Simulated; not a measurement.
# Dy4Ni8, PBE: a self-consistent calculation at fixed positions

Program: an electronic-structure code (development build), plane waves with its own PAW datasets. The cell matches entry 1525323 of the Crystallography Open Database, at 0.971 times its volume per atom.

## Input

Lengths are in Å, energies in eV and positions fractional. Keys for the starting density, mixing and convergence are left out.

```yaml
crystal:
  lattice:
    - [3.53419708, 3.53419708, 7.06839415]
    - [7.06839415, 3.53419708, 3.53419708]
    - [3.53419708, 7.06839415, 3.53419708]
  atoms:
    - { symbol: Dy, position: [0.0, 0.0, 0.0], spin: 5.0 }
    - { symbol: Dy, position: [0.5, 0.5, 0.5], spin: 5.0 }
    - { symbol: Dy, position: [0.125, 0.125, 0.125], spin: 5.0 }
    - { symbol: Dy, position: [0.625, 0.625, 0.625], spin: 5.0 }
    - { symbol: Ni, position: [0.3125, 0.3125, 0.3125], spin: 2.0 }
    - { symbol: Ni, position: [0.8125, 0.8125, 0.8125], spin: 2.0 }
    - { symbol: Ni, position: [0.0625, 0.5625, 0.0625], spin: 2.0 }
    - { symbol: Ni, position: [0.5625, 0.0625, 0.5625], spin: 2.0 }
    - { symbol: Ni, position: [0.0625, 0.5625, 0.5625], spin: 2.0 }
    - { symbol: Ni, position: [0.5625, 0.0625, 0.0625], spin: 2.0 }
    - { symbol: Ni, position: [0.0625, 0.0625, 0.5625], spin: 2.0 }
    - { symbol: Ni, position: [0.5625, 0.5625, 0.0625], spin: 2.0 }
kpoints:
  mp_grid: { grid: [4, 4, 4], shift: [0.0, 0.0, 0.0] }
magnetization:
  spin_polarized: true
scf:
  occupations: { method: methfessel_paxton, width: 0.2106 }
hamiltonian:
  pseudopotentials: { kind: paw }
  xc: pbe
basis:
  ecutwfc: 420
```

## Result

- Free energy: -89143.7477 eV per cell, -7428.6456 eV per atom (its zero depends on the PAW datasets)
- Energy extrapolated to zero smearing: -89143.7210 eV per cell
- Valence electrons: 224
- k-points at the start of the run: 36 (the crystal's symmetry wasn't imposed)
- Spin: collinear

Electrons near each atom are the smooth valence density's integral over a sphere (radii in Å: Dy 1.40, Ni 1.38). The spheres may overlap, only waves up to 11 Å⁻¹ are summed, and the values aren't ionic charges. The spin moments are the program's own, from other spheres that don't overlap.

| Atom | Electrons | Spin moment, μB |
|---|---|---|
| Dy 1 | 17.93 | 4.69 |
| Dy 2 | 17.93 | 4.69 |
| Dy 3 | 17.93 | 4.69 |
| Dy 4 | 17.93 | 4.69 |
| Ni 5 | 17.84 | 0.08 |
| Ni 6 | 17.84 | 0.08 |
| Ni 7 | 17.84 | 0.08 |
| Ni 8 | 17.84 | 0.08 |
| Ni 9 | 17.84 | 0.09 |
| Ni 10 | 17.84 | 0.09 |
| Ni 11 | 17.84 | 0.09 |
| Ni 12 | 17.84 | 0.09 |

Long-wave Fourier components of the smooth valence density, as its integral over the cell times exp(-iG·r), in electrons:

| h k l | d, Å | Re | Im |
|---|---|---|---|
| 2 2 2 | 4.081 | -13.2 | -13.2 |
| 0 1 1 | 4.081 | -13.2 | 13.2 |
| 1 0 1 | 4.081 | -13.2 | 13.2 |
| 1 1 0 | 4.081 | -13.2 | 13.2 |
| 3 2 3 | 2.499 | 43.3 | 0.00 |
| 3 3 2 | 2.499 | 43.3 | 0.00 |
| 2 3 3 | 2.499 | 43.3 | 0.00 |
| 0 1 -1 | 2.499 | 43.3 | 0.00 |
| 1 0 -1 | 2.499 | 43.3 | 0.00 |
| 1 -1 0 | 2.499 | 43.3 | 0.00 |
| 4 3 3 | 2.131 | 49.6 | -49.6 |
| 3 3 4 | 2.131 | 49.6 | -49.6 |
| 3 4 3 | 2.131 | 49.6 | -49.6 |
| 2 1 3 | 2.131 | 49.6 | 49.6 |

This state isn't known to be the ground state. An open f shell has many self-consistent states, and a run often ends in a higher one.
